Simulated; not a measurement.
# Na2Ta2Ge2O9, LDA: a self-consistent calculation at fixed positions

Program: an electronic-structure code (development build), plane waves with its own PAW datasets. The cell is a crystal's, with a point defect. It was generated, and needn't be a real material.

## Input

Lengths are in Å, energies in eV and positions fractional. Keys for the starting density, mixing and convergence are left out.

```yaml
crystal:
  lattice:
    - [3.388894, 4.442289, -0.006569]
    - [3.35703, -4.417841, -0.006719]
    - [3.082188, 0.01101, -6.716702]
  atoms:
    - { symbol: Na, position: [0.312366, 0.664095, 0.252151] }
    - { symbol: Na, position: [0.66651, 0.308616, 0.745195] }
    - { symbol: Ta, position: [0.98875, 0.006508, 0.008109] }
    - { symbol: Ta, position: [0.999094, 0.997214, 0.504359] }
    - { symbol: Ge, position: [0.311083, 0.682374, 0.747707] }
    - { symbol: Ge, position: [0.677232, 0.329751, 0.250673] }
    - { symbol: O, position: [0.069773, 0.937982, 0.255314] }
    - { symbol: O, position: [0.923177, 0.0548, 0.746603] }
    - { symbol: O, position: [0.637495, 0.764071, 0.57938] }
    - { symbol: O, position: [0.250556, 0.36796, 0.910936] }
    - { symbol: O, position: [0.380689, 0.255167, 0.415826] }
    - { symbol: O, position: [0.756297, 0.630448, 0.086887] }
    - { symbol: O, position: [0.292828, 0.872341, 0.893858] }
    - { symbol: O, position: [0.707043, 0.126297, 0.110722] }
    - { symbol: O, position: [0.89591, 0.302557, 0.384353] }
kpoints:
  mp_grid: { grid: [4, 4, 3], shift: [0.5, 0.5, 0.5] }
magnetization:
  spin_polarized: false
scf:
  occupations: { method: fermi_dirac }
  lower_state_search: "off"
hamiltonian:
  pseudopotentials: { kind: paw }
  xc: lda
basis:
  ecutwfc: 420
```

## Result

- Free energy: -35736.6228 eV per cell, -2382.4415 eV per atom (its zero depends on the PAW datasets)
- Energy extrapolated to zero smearing: -35736.6227 eV per cell
- Valence electrons: 126
- k-points at the start of the run: 24
- Spin: not polarised

Electrons near each atom are the smooth valence density's integral over a sphere (radii in Å: Na 1.40, Ta 1.40, Ge 1.40, O 0.95). The spheres may overlap, only waves up to 11 Å⁻¹ are summed, and the values aren't ionic charges.

| Atom | Electrons |
|---|---|
| Na 1 | 8.36 |
| Na 2 | 8.33 |
| Ta 3 | 11.86 |
| Ta 4 | 11.94 |
| Ge 5 | 14.60 |
| Ge 6 | 15.68 |
| O 7 | 5.80 |
| O 8 | 5.80 |
| O 9 | 5.77 |
| O 10 | 5.79 |
| O 11 | 5.83 |
| O 12 | 5.86 |
| O 13 | 5.80 |
| O 14 | 5.83 |
| O 15 | 5.76 |

Long-wave Fourier components of the smooth valence density, as its integral over the cell times exp(-iG·r), in electrons:

| h k l | d, Å | Re | Im |
|---|---|---|---|
| 0 0 1 | 6.711 | 3.44 | -4.12 |
| 1 0 0 | 5.054 | 6.70 | 3.67 |
| 0 1 0 | 5.023 | 10.9 | -5.22 |
| 1 0 1 | 4.940 | 14.5 | -5.43 |
| 0 1 1 | 4.911 | -12.0 | 6.51 |
| 1 -1 0 | 4.430 | 2.77 | 2.81 |
| 1 -1 -1 | 3.697 | 10.8 | -2.45 |
| 1 -1 1 | 3.697 | -17.9 | -0.28 |
| 1 0 -1 | 3.498 | -10.5 | 0.63 |
| 0 1 -1 | 3.487 | 11.4 | 0.10 |
| 1 0 2 | 3.386 | 37.6 | 4.08 |
| 0 1 2 | 3.377 | 30.9 | -3.25 |
| 1 1 1 | 3.370 | 1.91 | 1.22 |
| 0 0 2 | 3.355 | -17.5 | 3.34 |

This state isn't known to be the ground state.
